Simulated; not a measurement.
# YbGe2Al2, r2SCAN +U: a self-consistent calculation at fixed positions

Program: an electronic-structure code (development build), plane waves with its own PAW datasets. The cell is disordered. It was generated, and needn't be a real material.

## Input

Lengths are in Å, energies in eV and positions fractional. Keys for the starting density, mixing and convergence are left out.

```yaml
crystal:
  lattice:
    - [4.945354, -0.141551, -0.132845]
    - [-0.270121, 4.58846, 0.003167]
    - [-1.567262, -1.646973, 5.212933]
  atoms:
    - { symbol: Yb, position: [0.87683, 0.901626, 0.073622] }
    - { symbol: Ge, position: [0.06609, 0.549319, 0.457859] }
    - { symbol: Ge, position: [0.282153, 0.484864, 0.907196] }
    - { symbol: Al, position: [0.462439, 0.036679, 0.622878] }
    - { symbol: Al, position: [0.513826, 0.363842, 0.329345] }
kpoints:
  mp_grid: { grid: [4, 4, 4], shift: [0.0, 0.5, 0.0] }
magnetization:
  spin_polarized: false
scf:
  occupations: { method: fermi_dirac, width: 0.0127 }
hamiltonian:
  pseudopotentials: { kind: paw }
  xc: r2scan
  hubbard:
    projectors: all-electron-ortho-atomic
    sites: [{ species: Yb, l: f, u_eff: 5.28 }]
basis:
  ecutwfc: 500
```

## Result

- Free energy: -23491.8255 eV per cell, -4698.3651 eV per atom (its zero depends on the PAW datasets)
- Energy extrapolated to zero smearing: -23491.8247 eV per cell
- Valence electrons: 58
- k-points at the start of the run: 32
- Spin: not polarised

Electrons near each atom are the smooth valence density's integral over a sphere (radii in Å: Yb 1.40, Ge 1.40, Al 1.40). The spheres may overlap, only waves up to 11 Å⁻¹ are summed, and the values aren't ionic charges.

| Atom | Electrons |
|---|---|
| Yb 1 | 22.11 |
| Ge 2 | 13.01 |
| Ge 3 | 12.94 |
| Al 4 | 1.97 |
| Al 5 | 2.03 |

Eigenvalues of the Hubbard occupation matrices (for one spin):

- Yb 1 4f: 0.99 0.99 0.99 1.00 1.00 1.00 1.00

Long-wave Fourier components of the smooth valence density, as its integral over the cell times exp(-iG·r), in electrons:

| h k l | d, Å | Re | Im |
|---|---|---|---|
| 0 0 1 | 5.168 | 14.8 | -5.98 |
| 1 0 0 | 4.656 | 19.7 | -2.55 |
| 0 1 0 | 4.350 | -5.99 | 12.4 |
| 1 0 -1 | 4.217 | -9.35 | 17.3 |
| 0 1 -1 | 4.000 | 8.47 | 15.1 |
| 1 -1 0 | 3.511 | 10.0 | 12.9 |
| 1 1 -1 | 3.175 | 6.93 | 16.2 |
| 1 0 1 | 3.002 | 10.3 | -2.36 |
| 1 1 0 | 2.925 | -3.33 | 32.1 |
| 1 -1 1 | 2.910 | 22.2 | 5.64 |
| 0 1 1 | 2.910 | 17.7 | -3.09 |
| 1 -1 -1 | 2.899 | 29.7 | 12.7 |
| 1 0 -2 | 2.661 | -5.38 | 6.09 |
| 0 1 -2 | 2.608 | -9.81 | 29.9 |

This state isn't known to be the ground state.
